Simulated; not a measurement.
# Ho2Cd2Sb2F2, PBE: a self-consistent calculation at fixed positions

Program: an electronic-structure code (development build), plane waves with its own PAW datasets. The cell is a known structure type with other elements put in, then strained and with its atoms displaced. It was generated, and needn't be a real material.

## Input

Lengths are in Å, energies in eV and positions fractional. Keys for the starting density, mixing and convergence are left out.

```yaml
crystal:
  lattice:
    - [4.329461, 0.020044, -0.121098]
    - [0.020044, 4.58975, 0.027334]
    - [-0.257577, 0.05814, 9.044154]
  atoms:
    - { symbol: Ho, position: [0.255134, 0.258092, 0.361084] }
    - { symbol: Ho, position: [0.738521, 0.742573, 0.64303] }
    - { symbol: Cd, position: [0.235021, 0.744687, 0.999445] }
    - { symbol: Cd, position: [0.749132, 0.243029, 0.003878] }
    - { symbol: Sb, position: [0.259043, 0.252322, 0.814575] }
    - { symbol: Sb, position: [0.745964, 0.751598, 0.18415] }
    - { symbol: F, position: [0.24727, 0.756629, 0.499577] }
    - { symbol: F, position: [0.740275, 0.247651, 0.497704] }
kpoints:
  mp_grid: { grid: [4, 4, 2], shift: [0.0, 0.0, 0.0] }
magnetization:
  spin_polarized: false
scf:
  occupations: { method: fermi_dirac }
  lower_state_search: "off"
hamiltonian:
  pseudopotentials: { kind: paw }
  xc: pbe
basis:
  ecutwfc: 420
```

## Result

- Free energy: -53735.1988 eV per cell, -6716.8998 eV per atom (its zero depends on the PAW datasets)
- Energy extrapolated to zero smearing: -53734.4718 eV per cell
- Valence electrons: 126
- k-points at the start of the run: 20
- Spin: not polarised

Electrons near each atom are the smooth valence density's integral over a sphere (radii in Å: Ho 1.40, Cd 1.40, Sb 1.40, F 0.96). The spheres may overlap, only waves up to 11 Å⁻¹ are summed, and the values aren't ionic charges.

| Atom | Electrons |
|---|---|
| Ho 1 | 18.84 |
| Ho 2 | 18.83 |
| Cd 3 | 18.90 |
| Cd 4 | 18.91 |
| Sb 5 | 13.29 |
| Sb 6 | 13.30 |
| F 7 | 6.69 |
| F 8 | 6.69 |

Long-wave Fourier components of the smooth valence density, as its integral over the cell times exp(-iG·r), in electrons:

| h k l | d, Å | Re | Im |
|---|---|---|---|
| 0 0 1 | 9.033 | 10.6 | -0.14 |
| 0 1 0 | 4.589 | -1.18 | 0.01 |
| 0 0 2 | 4.516 | 22.9 | -0.42 |
| 1 0 0 | 4.324 | -1.47 | 0.04 |
| 0 1 1 | 4.113 | -4.28 | 0.18 |
| 0 1 -1 | 4.071 | 5.86 | 0.65 |
| 1 0 -1 | 3.989 | 6.39 | 1.32 |
| 1 0 1 | 3.817 | -1.78 | -0.30 |
| 0 1 2 | 3.240 | 42.0 | -0.86 |
| 1 0 -2 | 3.215 | -40.5 | -0.93 |
| 0 1 -2 | 3.199 | -40.1 | -0.33 |
| 1 1 0 | 3.162 | -7.62 | 2.77 |
| 1 -1 0 | 3.132 | 7.56 | -0.35 |
| 1 0 2 | 3.039 | 42.4 | -0.23 |

This state isn't known to be the ground state.
